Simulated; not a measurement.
# Yb2H2I2, revPBE: a self-consistent calculation at fixed positions

Program: an electronic-structure code (development build), plane waves with its own PAW datasets. The cell is a known structure type with other elements put in, then strained and with its atoms displaced. It was generated, and needn't be a real material.

## Input

Lengths are in Å, energies in eV and positions fractional. Keys for the starting density, mixing and convergence are left out.

```yaml
crystal:
  lattice:
    - [4.004578, 0.011206, -0.080408]
    - [0.011206, 4.101186, 0.007704]
    - [-0.155444, 0.014894, 7.926193]
  atoms:
    - { symbol: Yb, position: [0.960188, 0.48737, 0.203611] }
    - { symbol: Yb, position: [0.532978, 0.929694, 0.790195] }
    - { symbol: H, position: [0.938962, 0.939901, 0.00965] }
    - { symbol: H, position: [0.581882, 0.451172, 0.984671] }
    - { symbol: I, position: [0.048021, 0.439848, 0.696103] }
    - { symbol: I, position: [0.535987, 0.96938, 0.292758] }
kpoints:
  mp_grid: { grid: [5, 5, 3], shift: [0.0, 0.0, 0.0] }
magnetization:
  spin_polarized: false
scf:
  occupations: { method: fermi_dirac }
  lower_state_search: "off"
hamiltonian:
  pseudopotentials: { kind: paw }
  xc: revpbe
basis:
  ecutwfc: 420
```

## Result

- Free energy: -42681.6622 eV per cell, -7113.6104 eV per atom (its zero depends on the PAW datasets)
- Energy extrapolated to zero smearing: -42681.6330 eV per cell
- Valence electrons: 84
- k-points at the start of the run: 38
- Spin: not polarised

Electrons near each atom are the smooth valence density's integral over a sphere (radii in Å: Yb 1.40, H 0.66, I 1.40). The spheres may overlap, only waves up to 11 Å⁻¹ are summed, and the values aren't ionic charges.

| Atom | Electrons |
|---|---|
| Yb 1 | 22.17 |
| Yb 2 | 22.12 |
| H 3 | 0.63 |
| H 4 | 0.63 |
| I 5 | 15.27 |
| I 6 | 15.30 |

Long-wave Fourier components of the smooth valence density, as its integral over the cell times exp(-iG·r), in electrons:

| h k l | d, Å | Re | Im |
|---|---|---|---|
| 0 0 1 | 7.921 | 4.74 | -0.06 |
| 0 1 0 | 4.101 | -1.16 | 4.51 |
| 1 0 0 | 4.002 | -0.37 | 8.52 |
| 0 0 2 | 3.961 | -50.7 | -2.60 |
| 0 1 1 | 3.648 | -3.17 | 14.2 |
| 0 1 -1 | 3.636 | 2.04 | -9.31 |
| 1 0 -1 | 3.631 | -6.56 | 16.1 |
| 1 0 1 | 3.516 | 6.41 | -9.16 |
| 1 0 -2 | 2.873 | 4.15 | 21.9 |
| 1 1 0 | 2.872 | -48.9 | -8.99 |
| 1 -1 0 | 2.856 | -43.6 | 16.4 |
| 0 1 2 | 2.855 | -7.64 | 22.4 |
| 0 1 -2 | 2.843 | 6.61 | -29.8 |
| 1 0 2 | 2.761 | -0.64 | -31.4 |

This state isn't known to be the ground state.
